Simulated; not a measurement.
# Mo2Ir6, r2SCAN with spin-orbit coupling: a self-consistent calculation at fixed positions

Program: an electronic-structure code (development build), plane waves with its own PAW datasets. The cell is a known structure type with other elements put in, at an estimated volume. It was generated, and needn't be a real material.

## Input

Lengths are in Å, energies in eV and positions fractional. Keys for the starting density, mixing and convergence are left out.

```yaml
crystal:
  lattice:
    - [2.265997, 3.924819, 0.0]
    - [-2.265997, 3.924819, 0.0]
    - [0.0, 0.0, 4.328862]
  atoms:
    - { symbol: Mo, position: [0.3333, 0.3334, 0.25] }
    - { symbol: Mo, position: [0.6666, 0.6667, 0.75] }
    - { symbol: Ir, position: [0.833, 0.833, 0.25] }
    - { symbol: Ir, position: [0.167, 0.666, 0.75] }
    - { symbol: Ir, position: [0.334, 0.833, 0.25] }
    - { symbol: Ir, position: [0.167, 0.167, 0.75] }
    - { symbol: Ir, position: [0.833, 0.334, 0.25] }
    - { symbol: Ir, position: [0.666, 0.167, 0.75] }
kpoints:
  mp_grid: { grid: [5, 5, 4], shift: [0.0, 0.0, 0.5] }
magnetization:
  noncollinear: true
  spin_orbit: true
scf:
  occupations: { method: methfessel_paxton, width: 0.0211 }
hamiltonian:
  pseudopotentials: { kind: paw_fr }
  xc: r2scan
basis:
  ecutwfc: 500
```

## Result

- Free energy: -81431.2254 eV per cell, -10178.9032 eV per atom (its zero depends on the PAW datasets)
- Energy extrapolated to zero smearing: -81431.2254 eV per cell
- Valence electrons: 130
- k-points at the start of the run: 18
- Spin: spinor wavefunctions, with every site's spin moment under 0.01 μB

Electrons near each atom are the smooth valence density's integral over a sphere (radii in Å: Mo 1.40, Ir 1.40). The spheres may overlap, only waves up to 11 Å⁻¹ are summed, and the values aren't ionic charges.

| Atom | Electrons |
|---|---|
| Mo 1 | 15.43 |
| Mo 2 | 15.43 |
| Ir 3 | 18.56 |
| Ir 4 | 18.56 |
| Ir 5 | 18.56 |
| Ir 6 | 18.56 |
| Ir 7 | 18.56 |
| Ir 8 | 18.56 |

Long-wave Fourier components of the smooth valence density, as its integral over the cell times exp(-iG·r), in electrons:

| h k l | d, Å | Re | Im |
|---|---|---|---|
| 0 1 0 | 3.925 | 2.29 | 0.00 |
| 1 0 0 | 3.925 | 2.29 | 0.00 |
| 1 1 0 | 3.925 | 2.30 | 0.00 |
| 0 1 1 | 2.908 | 3.76 | 0.00 |
| 0 1 -1 | 2.908 | -3.76 | 0.00 |
| 1 0 1 | 2.908 | 3.76 | 0.00 |
| 1 0 -1 | 2.908 | -3.76 | 0.00 |
| 1 1 1 | 2.908 | -3.76 | 0.00 |
| 1 1 -1 | 2.908 | 3.76 | 0.00 |
| 1 -1 0 | 2.266 | -3.28 | 0.01 |
| 1 2 0 | 2.266 | -3.28 | 0.00 |
| 2 1 0 | 2.266 | -3.28 | 0.00 |
| 0 0 2 | 2.164 | -49.7 | 0.00 |
| 0 2 0 | 1.962 | -20.8 | 0.00 |

This state isn't known to be the ground state.
